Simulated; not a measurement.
# CuN4Li2, a composed functional: a self-consistent calculation at fixed positions

Program: an electronic-structure code (development build), plane waves with its own PAW datasets. The cell is a known structure type with other elements put in, at an estimated volume. It was generated, and needn't be a real material.

## Input

Lengths are in Å, energies in eV and positions fractional. Keys for the starting density, mixing and convergence are left out.

```yaml
crystal:
  lattice:
    - [0.0, 3.438053, 0.0]
    - [3.438053, 0.0, 0.0]
    - [1.719027, 1.719027, -5.246299]
  atoms:
    - { symbol: Cu, position: [0.0, 0.0, 0.0] }
    - { symbol: "N", position: [0.5, 0.0, 0.0] }
    - { symbol: "N", position: [0.0, 0.5, 0.0] }
    - { symbol: "N", position: [0.75, 0.25, 0.5] }
    - { symbol: "N", position: [0.25, 0.75, 0.5] }
    - { symbol: Li, position: [0.34916, 0.34916, 0.30168] }
    - { symbol: Li, position: [0.65084, 0.65084, 0.69832] }
kpoints:
  mp_grid: { grid: [6, 6, 4], shift: [0.0, 0.0, 0.0] }
magnetization:
  spin_polarized: false
scf:
  occupations: { method: methfessel_paxton, width: 0.0689 }
  lower_state_search: "off"
hamiltonian:
  pseudopotentials: { kind: paw }
  xc: { exchange: r2scan, correlation: pbe }
basis:
  ecutwfc: 500
```

## Result

- Free energy: -8569.0835 eV per cell, -1224.1548 eV per atom (its zero depends on the PAW datasets)
- Energy extrapolated to zero smearing: -8569.0838 eV per cell
- Valence electrons: 45
- k-points at the start of the run: 47
- Spin: not polarised

Electrons near each atom are the smooth valence density's integral over a sphere (radii in Å: Cu 1.40, N 1.02, Li 1.40). The spheres may overlap, only waves up to 11 Å⁻¹ are summed, and the values aren't ionic charges.

| Atom | Electrons |
|---|---|
| Cu 1 | 20.90 |
| N 2 | 4.91 |
| N 3 | 4.91 |
| N 4 | 4.36 |
| N 5 | 4.36 |
| Li 6 | 3.75 |
| Li 7 | 3.75 |

Long-wave Fourier components of the smooth valence density, as its integral over the cell times exp(-iG·r), in electrons:

| h k l | d, Å | Re | Im |
|---|---|---|---|
| 0 0 1 | 5.246 | 15.5 | 0.00 |
| 0 1 0 | 3.267 | 12.6 | 0.00 |
| 0 1 1 | 3.267 | 12.6 | 0.00 |
| 1 0 0 | 3.267 | 12.6 | 0.00 |
| 1 0 1 | 3.267 | 12.6 | 0.00 |
| 0 0 2 | 2.623 | 22.2 | 0.00 |
| 0 1 2 | 2.452 | 16.2 | 0.00 |
| 0 1 -1 | 2.452 | 16.2 | 0.00 |
| 1 0 2 | 2.452 | 16.2 | 0.00 |
| 1 0 -1 | 2.452 | 16.2 | 0.00 |
| 1 1 1 | 2.431 | 5.54 | 0.00 |
| 1 -1 0 | 2.431 | 5.55 | 0.00 |
| 1 1 0 | 2.206 | 11.0 | 0.00 |
| 1 1 2 | 2.206 | 11.0 | 0.00 |

This state isn't known to be the ground state.
